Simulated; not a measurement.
# Ba3NiTa2Sb9, r2SCAN: a self-consistent calculation at fixed positions

Program: an electronic-structure code (development build), plane waves with its own PAW datasets. The cell is a known structure type with other elements put in, at an estimated volume. It was generated, and needn't be a real material.

## Input

Lengths are in Å, energies in eV and positions fractional. Keys for the starting density, mixing and convergence are left out.

```yaml
crystal:
  lattice:
    - [7.034285, 0.0, 0.0]
    - [-3.517137, 6.091871, 0.0]
    - [0.0, 0.0, 8.64727]
  atoms:
    - { symbol: Ba, position: [0.33333, 0.66667, 0.6635] }
    - { symbol: Ba, position: [0.66667, 0.33333, 0.3365] }
    - { symbol: Ba, position: [0.0, 0.0, 0.0] }
    - { symbol: Ni, position: [0.0, 0.0, 0.5] }
    - { symbol: Ta, position: [0.33333, 0.66667, 0.1774] }
    - { symbol: Ta, position: [0.66667, 0.33333, 0.8226] }
    - { symbol: Sb, position: [0.5, 0.0, 0.0] }
    - { symbol: Sb, position: [0.0, 0.5, 0.0] }
    - { symbol: Sb, position: [0.5, 0.5, 0.0] }
    - { symbol: Sb, position: [0.16954, 0.3391, 0.3257] }
    - { symbol: Sb, position: [0.6609, 0.83044, 0.3257] }
    - { symbol: Sb, position: [0.16956, 0.83046, 0.3257] }
    - { symbol: Sb, position: [0.3391, 0.16954, 0.6743] }
    - { symbol: Sb, position: [0.83044, 0.6609, 0.6743] }
    - { symbol: Sb, position: [0.83046, 0.16956, 0.6743] }
kpoints:
  mp_grid: { grid: [3, 3, 2], shift: [0.0, 0.0, 0.5] }
magnetization:
  spin_polarized: false
scf:
  occupations: { method: methfessel_paxton, width: 0.039 }
  lower_state_search: "off"
hamiltonian:
  pseudopotentials: { kind: paw }
  xc: r2scan
basis:
  ecutwfc: 500
```

## Result

- Free energy: -102115.4773 eV per cell, -6807.6985 eV per atom (its zero depends on the PAW datasets)
- Energy extrapolated to zero smearing: -102115.4754 eV per cell
- Valence electrons: 209
- k-points at the start of the run: 4
- Spin: not polarised

Electrons near each atom are the smooth valence density's integral over a sphere (radii in Å: Ba 1.40, Ni 1.38, Ta 1.40, Sb 1.40). The spheres may overlap, only waves up to 11 Å⁻¹ are summed, and the values aren't ionic charges.

| Atom | Electrons |
|---|---|
| Ba 1 | 7.43 |
| Ba 2 | 7.43 |
| Ba 3 | 7.44 |
| Ni 4 | 17.87 |
| Ta 5 | 12.20 |
| Ta 6 | 12.20 |
| Sb 7 | 13.42 |
| Sb 8 | 13.42 |
| Sb 9 | 13.42 |
| Sb 10 | 13.42 |
| Sb 11 | 13.42 |
| Sb 12 | 13.42 |
| Sb 13 | 13.42 |
| Sb 14 | 13.42 |
| Sb 15 | 13.42 |

Long-wave Fourier components of the smooth valence density, as its integral over the cell times exp(-iG·r), in electrons:

| h k l | d, Å | Re | Im |
|---|---|---|---|
| 0 0 1 | 8.647 | -3.65 | 0.00 |
| 0 1 0 | 6.092 | 4.24 | 0.00 |
| 1 0 0 | 6.092 | 4.24 | 0.00 |
| 1 -1 0 | 6.092 | 4.24 | 0.00 |
| 0 1 1 | 4.980 | -2.27 | 0.00 |
| 0 1 -1 | 4.980 | -53.2 | 0.00 |
| 1 0 1 | 4.980 | -53.2 | 0.00 |
| 1 0 -1 | 4.980 | -2.27 | 0.00 |
| 1 -1 1 | 4.980 | -2.27 | 0.00 |
| 1 -1 -1 | 4.980 | -53.2 | 0.00 |
| 0 0 2 | 4.324 | -0.78 | 0.00 |
| 0 1 2 | 3.526 | 13.4 | 0.00 |
| 0 1 -2 | 3.526 | 7.98 | 0.00 |
| 1 0 2 | 3.526 | 7.98 | 0.00 |

This state isn't known to be the ground state.
